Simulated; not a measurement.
# Zn2TaCuSe4, PBE +U with spin-orbit coupling: a self-consistent calculation at fixed positions

Program: an electronic-structure code (development build), plane waves with its own PAW datasets. The cell is a known structure type with other elements put in, at an estimated volume. It was generated, and needn't be a real material.

## Input

Lengths are in Å, energies in eV and positions fractional. Keys for the starting density, mixing and convergence are left out.

```yaml
crystal:
  lattice:
    - [0.0, 5.636255, 0.0]
    - [5.636255, 0.0, 0.0]
    - [2.818127, 2.818127, -5.563786]
  atoms:
    - { symbol: Zn, position: [0.75, 0.25, 0.5] }
    - { symbol: Zn, position: [0.25, 0.75, 0.5] }
    - { symbol: Ta, position: [0.0, 0.0, 0.0] }
    - { symbol: Cu, position: [0.5, 0.5, 0.0], spin: 1, spin_axis: [0.41177, 0.41177, -0.81295] }
    - { symbol: Se, position: [0.62745, 0.62745, 0.25288] }
    - { symbol: Se, position: [0.37255, 0.88033, 0.74712] }
    - { symbol: Se, position: [0.11967, 0.11967, 0.25288] }
    - { symbol: Se, position: [0.88033, 0.37255, 0.74712] }
kpoints:
  mp_grid: { grid: [4, 4, 3], shift: [0.0, 0.0, 0.5] }
magnetization:
  noncollinear: true
  spin_orbit: true
scf:
  occupations: { method: fermi_dirac }
hamiltonian:
  pseudopotentials: { kind: paw_fr }
  xc: pbe
  hubbard:
    projectors: all-electron-ortho-atomic
    sites: [{ species: Cu, l: d, u_eff: 5.74 }]
basis:
  ecutwfc: 420
```

## Result

- Free energy: -45097.4789 eV per cell, -5637.1849 eV per atom (its zero depends on the PAW datasets)
- Energy extrapolated to zero smearing: -45097.4062 eV per cell
- Valence electrons: 120
- k-points at the start of the run: 26
- Spin: spinor wavefunctions, with every site's spin moment under 0.01 μB

Electrons near each atom are the smooth valence density's integral over a sphere (radii in Å: Zn 1.40, Ta 1.40, Cu 1.40, Se 1.40). The spheres may overlap, only waves up to 11 Å⁻¹ are summed, and the values aren't ionic charges.

| Atom | Electrons |
|---|---|
| Zn 1 | 11.39 |
| Zn 2 | 11.39 |
| Ta 3 | 11.40 |
| Cu 4 | 18.51 |
| Se 5 | 15.26 |
| Se 6 | 15.26 |
| Se 7 | 15.26 |
| Se 8 | 15.26 |

Eigenvalues of the Hubbard occupation matrices (spin and orbital together):

- Cu 4 3d: 0.98 0.98 0.98 0.98 0.99 0.99 0.99 0.99 0.99 0.99

Long-wave Fourier components of the smooth valence density, as its integral over the cell times exp(-iG·r), in electrons:

| h k l | d, Å | Re | Im |
|---|---|---|---|
| 0 0 1 | 5.564 | 5.65 | 0.00 |
| 0 1 0 | 5.028 | -6.29 | 0.00 |
| 1 0 0 | 5.028 | -6.29 | 0.00 |
| 0 1 1 | 5.028 | -6.29 | 0.00 |
| 1 0 1 | 5.028 | -6.29 | 0.00 |
| 1 -1 0 | 3.985 | 5.65 | 0.00 |
| 1 1 1 | 3.985 | 5.65 | 0.00 |
| 1 1 0 | 3.240 | 39.7 | -45.7 |
| 1 -1 1 | 3.240 | 39.7 | -45.7 |
| 1 -1 -1 | 3.240 | 39.7 | 45.7 |
| 1 1 2 | 3.240 | 39.7 | 45.7 |
| 0 1 -1 | 3.098 | -8.81 | 0.00 |
| 1 0 -1 | 3.098 | -8.81 | 0.00 |
| 0 1 2 | 3.098 | -8.81 | 0.00 |

This state isn't known to be the ground state.
